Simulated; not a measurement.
# Cu2C2O6, a composed functional: a self-consistent calculation at fixed positions

Program: an electronic-structure code (development build), plane waves with its own PAW datasets. The cell is strained, with displaced atoms. It was generated, and needn't be a real material.

## Input

Lengths are in Å, energies in eV and positions fractional. Keys for the starting density, mixing and convergence are left out.

```yaml
crystal:
  lattice:
    - [4.843216, 0.068902, -0.012734]
    - [-2.361937, 4.116667, 0.056315]
    - [-0.05348, -2.705356, 5.219895]
  atoms:
    - { symbol: Cu, position: [0.036585, 0.039524, 0.005377] }
    - { symbol: Cu, position: [0.496722, 0.011593, 0.502433] }
    - { symbol: C, position: [0.224096, 0.486892, 0.748877] }
    - { symbol: C, position: [0.773467, 0.50476, 0.240824] }
    - { symbol: O, position: [0.507735, 0.456942, 0.723189] }
    - { symbol: O, position: [0.222634, 0.774023, 0.746827] }
    - { symbol: O, position: [0.954688, 0.174285, 0.735103] }
    - { symbol: O, position: [0.434943, 0.481667, 0.252431] }
    - { symbol: O, position: [0.759233, 0.254187, 0.276295] }
    - { symbol: O, position: [0.005914, 0.809356, 0.257214] }
kpoints:
  mp_grid: { grid: [3, 3, 2], shift: [0, 0, 0] }
magnetization:
  spin_polarized: false
scf:
  occupations: { method: gaussian, width: 0.0919 }
hamiltonian:
  pseudopotentials: { kind: paw }
  xc:
    exchange: pbe
    correlation: pbe
    exx: { coeff: 0.331, omega: 0.199 }
basis:
  ecutwfc: 420
```

## Result

The hybrid ran on the mesh above. Its free energy and density were then corrected to a 5×5×4 mesh, by adding the change that a PBE run showed between the two meshes.

- Free energy: -17142.9594 eV per cell, -1714.2959 eV per atom (its zero depends on the PAW datasets)
- Valence electrons: 82
- k-points at the start of the run: 10
- Spin: not polarised

Electrons near each atom are the smooth valence density's integral over a sphere (radii in Å: Cu 1.40, C 1.06, O 0.95). The spheres may overlap, only waves up to 11 Å⁻¹ are summed, and the values aren't ionic charges.

| Atom | Electrons |
|---|---|
| Cu 1 | 18.49 |
| Cu 2 | 18.32 |
| C 3 | 4.73 |
| C 4 | 5.22 |
| O 5 | 5.74 |
| O 6 | 5.83 |
| O 7 | 5.82 |
| O 8 | 5.61 |
| O 9 | 5.98 |
| O 10 | 5.92 |

Long-wave Fourier components of the smooth valence density, as its integral over the cell times exp(-iG·r), in electrons:

| h k l | d, Å | Re | Im |
|---|---|---|---|
| 0 0 1 | 5.252 | -2.65 | -0.28 |
| 1 0 0 | 4.097 | 1.76 | -4.50 |
| 1 -1 0 | 4.012 | 2.04 | -2.59 |
| 0 1 -1 | 3.989 | -0.06 | -2.89 |
| 1 0 -1 | 3.719 | 20.5 | -3.23 |
| 0 1 0 | 3.708 | 20.9 | -6.86 |
| 1 -1 1 | 3.633 | 21.5 | 0.33 |
| 1 0 1 | 2.895 | 37.1 | -4.27 |
| 1 -1 -1 | 2.875 | 36.0 | 2.62 |
| 0 1 -2 | 2.823 | 35.4 | -3.06 |
| 0 0 2 | 2.626 | 0.15 | -2.01 |
| 0 1 1 | 2.539 | 0.04 | -0.40 |
| 1 0 -2 | 2.519 | -0.98 | -3.17 |
| 1 -1 2 | 2.485 | -0.94 | -2.67 |

This state isn't known to be the ground state.
